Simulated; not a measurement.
# O4AsB, r2SCAN: a self-consistent calculation at fixed positions

Program: an electronic-structure code (development build), plane waves with its own PAW datasets. The cell is strained, with displaced atoms. It was generated, and needn't be a real material.

## Input

Lengths are in Å, energies in eV and positions fractional. Keys for the starting density, mixing and convergence are left out.

```yaml
crystal:
  lattice:
    - [0.028305, 4.58329, 0.040935]
    - [4.576548, 0.028305, -0.003975]
    - [2.305459, 2.274568, -3.486646]
  atoms:
    - { symbol: O, position: [0.401923, 0.306783, 0.725323] }
    - { symbol: O, position: [0.704778, 0.131695, 0.269638] }
    - { symbol: O, position: [0.854314, 0.983846, 0.7353] }
    - { symbol: O, position: [0.017513, 0.582162, 0.274332] }
    - { symbol: As, position: [0.998103, 0.99202, 0.001739] }
    - { symbol: B, position: [0.750706, 0.262913, 0.490896] }
kpoints:
  mp_grid: { grid: [5, 5, 5], shift: [0.5, 0.0, 0.0] }
magnetization:
  spin_polarized: false
scf:
  occupations: { method: gaussian, width: 0.0138 }
  lower_state_search: "off"
hamiltonian:
  pseudopotentials: { kind: paw }
  xc: r2scan
basis:
  ecutwfc: 500
```

## Result

- Free energy: -7295.6847 eV per cell, -1215.9475 eV per atom (its zero depends on the PAW datasets)
- Energy extrapolated to zero smearing: -7295.6847 eV per cell
- Valence electrons: 42
- k-points at the start of the run: 63
- Spin: not polarised

Electrons near each atom are the smooth valence density's integral over a sphere (radii in Å: O 0.95, As 1.40, B 1.15). The spheres may overlap, only waves up to 11 Å⁻¹ are summed, and the values aren't ionic charges.

| Atom | Electrons |
|---|---|
| O 1 | 5.81 |
| O 2 | 5.86 |
| O 3 | 5.90 |
| O 4 | 5.93 |
| As 5 | 16.17 |
| B 6 | 4.59 |

Long-wave Fourier components of the smooth valence density, as its integral over the cell times exp(-iG·r), in electrons:

| h k l | d, Å | Re | Im |
|---|---|---|---|
| 1 0 0 | 3.867 | 13.6 | 7.04 |
| 0 1 1 | 3.835 | 14.0 | 6.87 |
| 0 1 0 | 3.829 | 13.2 | -6.39 |
| 1 0 1 | 3.805 | 14.0 | -6.42 |
| 0 0 1 | 3.505 | 6.74 | -0.17 |
| 1 1 1 | 3.258 | 7.46 | 1.20 |
| 1 -1 0 | 3.218 | 7.53 | 0.54 |
| 1 1 0 | 2.400 | 8.94 | 12.8 |
| 1 -1 -1 | 2.387 | 9.71 | -12.5 |
| 1 1 2 | 2.373 | 9.22 | -11.9 |
| 1 -1 1 | 2.354 | 8.68 | 12.0 |
| 2 0 1 | 2.291 | -0.95 | -0.58 |
| 0 2 1 | 2.288 | -1.05 | 0.41 |
| 1 0 -1 | 2.097 | 5.25 | 2.41 |

This state isn't known to be the ground state.
